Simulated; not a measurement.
# AlCd3Au, a composed functional +U: a self-consistent calculation at fixed positions

Program: an electronic-structure code (development build), plane waves with its own PAW datasets. The cell is a known structure type with other elements put in, then strained and with its atoms displaced. It was generated, and needn't be a real material.

## Input

Lengths are in Å, energies in eV and positions fractional. Keys for the starting density, mixing and convergence are left out.

```yaml
crystal:
  lattice:
    - [4.556076, 0.032752, -0.06011]
    - [0.032752, 4.524038, -0.078097]
    - [-0.06011, -0.078097, 4.596888]
  atoms:
    - { symbol: Al, position: [0.013746, 0.961182, 0.003036] }
    - { symbol: Cd, position: [0.990149, 0.499085, 0.49213] }
    - { symbol: Cd, position: [0.487299, 0.983579, 0.509597] }
    - { symbol: Cd, position: [0.478835, 0.507765, 0.983913] }
    - { symbol: Au, position: [0.508226, 0.508295, 0.491671] }
kpoints:
  mp_grid: { grid: [4, 4, 4], shift: [0.5, 0.0, 0.5] }
magnetization:
  spin_polarized: false
scf:
  occupations: { method: fermi_dirac }
  lower_state_search: "off"
hamiltonian:
  pseudopotentials: { kind: paw }
  xc: { exchange: { pbe: 0.65, slater: 0.35 }, correlation: pbesol }
  hubbard:
    projectors: all-electron-ortho-atomic
    sites: [{ species: Cd, l: d, u_eff: 6.99 }]
basis:
  ecutwfc: 420
```

## Result

- Free energy: -38142.0823 eV per cell, -7628.4165 eV per atom (its zero depends on the PAW datasets)
- Energy extrapolated to zero smearing: -38142.0552 eV per cell
- Valence electrons: 82
- k-points at the start of the run: 32
- Spin: not polarised

Electrons near each atom are the smooth valence density's integral over a sphere (radii in Å: Al 1.40, Cd 1.40, Au 1.40). The spheres may overlap, only waves up to 11 Å⁻¹ are summed, and the values aren't ionic charges.

| Atom | Electrons |
|---|---|
| Al 1 | 1.75 |
| Cd 2 | 19.42 |
| Cd 3 | 19.50 |
| Cd 4 | 19.34 |
| Au 5 | 19.27 |

Eigenvalues of the Hubbard occupation matrices (for one spin):

- Cd 2 4d: 0.99 1.00 1.00 1.00 1.00
- Cd 3 4d: 0.99 1.00 1.00 1.00 1.00
- Cd 4 4d: 0.99 1.00 1.00 1.00 1.00

Long-wave Fourier components of the smooth valence density, as its integral over the cell times exp(-iG·r), in electrons:

| h k l | d, Å | Re | Im |
|---|---|---|---|
| 0 0 1 | 4.594 | -30.5 | 1.03 |
| 1 0 0 | 4.555 | -30.2 | -1.82 |
| 0 1 0 | 4.522 | -30.4 | 3.54 |
| 0 1 -1 | 3.279 | -0.75 | -1.96 |
| 1 0 -1 | 3.277 | -1.17 | -0.01 |
| 1 1 0 | 3.231 | -0.90 | -3.54 |
| 1 0 1 | 3.193 | -0.60 | -4.60 |
| 1 -1 0 | 3.187 | -1.34 | 1.89 |
| 0 1 1 | 3.169 | -1.12 | -0.43 |
| 1 1 -1 | 2.698 | 26.8 | 4.69 |
| 1 -1 1 | 2.626 | 25.9 | 3.06 |
| 1 -1 -1 | 2.611 | 26.3 | 1.98 |
| 1 1 1 | 2.591 | 25.8 | 5.65 |
| 0 0 2 | 2.297 | 40.5 | 2.82 |

This state isn't known to be the ground state.
